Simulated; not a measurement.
# Ir8Si8Zn4, BLYP: a self-consistent calculation at fixed positions

Program: an electronic-structure code (development build), plane waves with its own PAW datasets. The cell is disordered. It was generated, and needn't be a real material.

## Input

Lengths are in Å, energies in eV and positions fractional. Keys for the starting density, mixing and convergence are left out.

```yaml
crystal:
  lattice:
    - [8.441698, 0.272483, -0.828924]
    - [0.514061, 6.518504, 2.284888]
    - [-0.165902, 0.374286, 6.201439]
  atoms:
    - { symbol: Ir, position: [0.824064, 0.770753, 0.094598] }
    - { symbol: Ir, position: [0.792315, 0.368603, 0.673097] }
    - { symbol: Ir, position: [0.600314, 0.602509, 0.838252] }
    - { symbol: Ir, position: [0.696409, 0.01439, 0.632463] }
    - { symbol: Ir, position: [0.024309, 0.99153, 0.804899] }
    - { symbol: Ir, position: [0.412279, 0.922258, 0.451394] }
    - { symbol: Ir, position: [0.471843, 0.22478, 0.007131] }
    - { symbol: Ir, position: [0.461119, 0.804411, 0.085419] }
    - { symbol: Si, position: [0.210354, 0.730733, 0.711637] }
    - { symbol: Si, position: [0.942748, 0.613052, 0.826645] }
    - { symbol: Si, position: [0.022528, 0.434803, 0.300788] }
    - { symbol: Si, position: [0.684772, 0.755862, 0.431647] }
    - { symbol: Si, position: [0.12802, 0.077473, 0.41908] }
    - { symbol: Si, position: [0.230824, 0.431699, 0.075026] }
    - { symbol: Si, position: [0.24422, 0.625549, 0.321436] }
    - { symbol: Si, position: [0.017218, 0.240428, 0.021992] }
    - { symbol: Zn, position: [0.161548, 0.392552, 0.690091] }
    - { symbol: Zn, position: [0.403074, 0.253905, 0.56653] }
    - { symbol: Zn, position: [0.778997, 0.117155, 0.2067] }
    - { symbol: Zn, position: [0.602145, 0.393833, 0.292431] }
kpoints:
  mp_grid: { grid: [2, 3, 3], shift: [0.0, 0.5, 0.0] }
magnetization:
  spin_polarized: false
scf:
  occupations: { method: fermi_dirac }
  lower_state_search: "off"
hamiltonian:
  pseudopotentials: { kind: paw }
  xc: blyp
basis:
  ecutwfc: 420
```

## Result

- Free energy: -114108.7092 eV per cell, -5705.4355 eV per atom (its zero depends on the PAW datasets)
- Energy extrapolated to zero smearing: -114108.4553 eV per cell
- Valence electrons: 216
- k-points at the start of the run: 10
- Spin: not polarised

Electrons near each atom are the smooth valence density's integral over a sphere (radii in Å: Ir 1.40, Si 1.40, Zn 1.40). The spheres may overlap, only waves up to 11 Å⁻¹ are summed, and the values aren't ionic charges.

| Atom | Electrons |
|---|---|
| Ir 1 | 15.92 |
| Ir 2 | 15.96 |
| Ir 3 | 15.88 |
| Ir 4 | 15.93 |
| Ir 5 | 15.91 |
| Ir 6 | 15.99 |
| Ir 7 | 15.85 |
| Ir 8 | 15.80 |
| Si 9 | 3.58 |
| Si 10 | 3.52 |
| Si 11 | 3.68 |
| Si 12 | 3.67 |
| Si 13 | 3.68 |
| Si 14 | 3.76 |
| Si 15 | 3.43 |
| Si 16 | 3.89 |
| Zn 17 | 11.68 |
| Zn 18 | 11.40 |
| Zn 19 | 11.37 |
| Zn 20 | 11.48 |

Long-wave Fourier components of the smooth valence density, as its integral over the cell times exp(-iG·r), in electrons:

| h k l | d, Å | Re | Im |
|---|---|---|---|
| 1 0 0 | 8.352 | -33.5 | 29.1 |
| 0 1 0 | 6.342 | 13.7 | -10.0 |
| 0 0 1 | 5.663 | 6.43 | 18.5 |
| 0 1 1 | 5.426 | 5.63 | 12.7 |
| 1 1 0 | 5.399 | -3.55 | -0.15 |
| 1 0 -1 | 5.087 | 1.45 | -8.64 |
| 1 -1 0 | 4.763 | 4.03 | 2.05 |
| 1 -1 -1 | 4.647 | 28.3 | -16.0 |
| 1 1 1 | 4.460 | 9.21 | 4.25 |
| 1 0 1 | 4.369 | 3.20 | 26.0 |
| 2 0 0 | 4.176 | 7.36 | 4.19 |
| 2 1 0 | 3.716 | 5.40 | 26.0 |
| 2 0 -1 | 3.657 | 2.71 | 4.39 |
| 0 1 -1 | 3.577 | -14.3 | 24.6 |

This state isn't known to be the ground state.
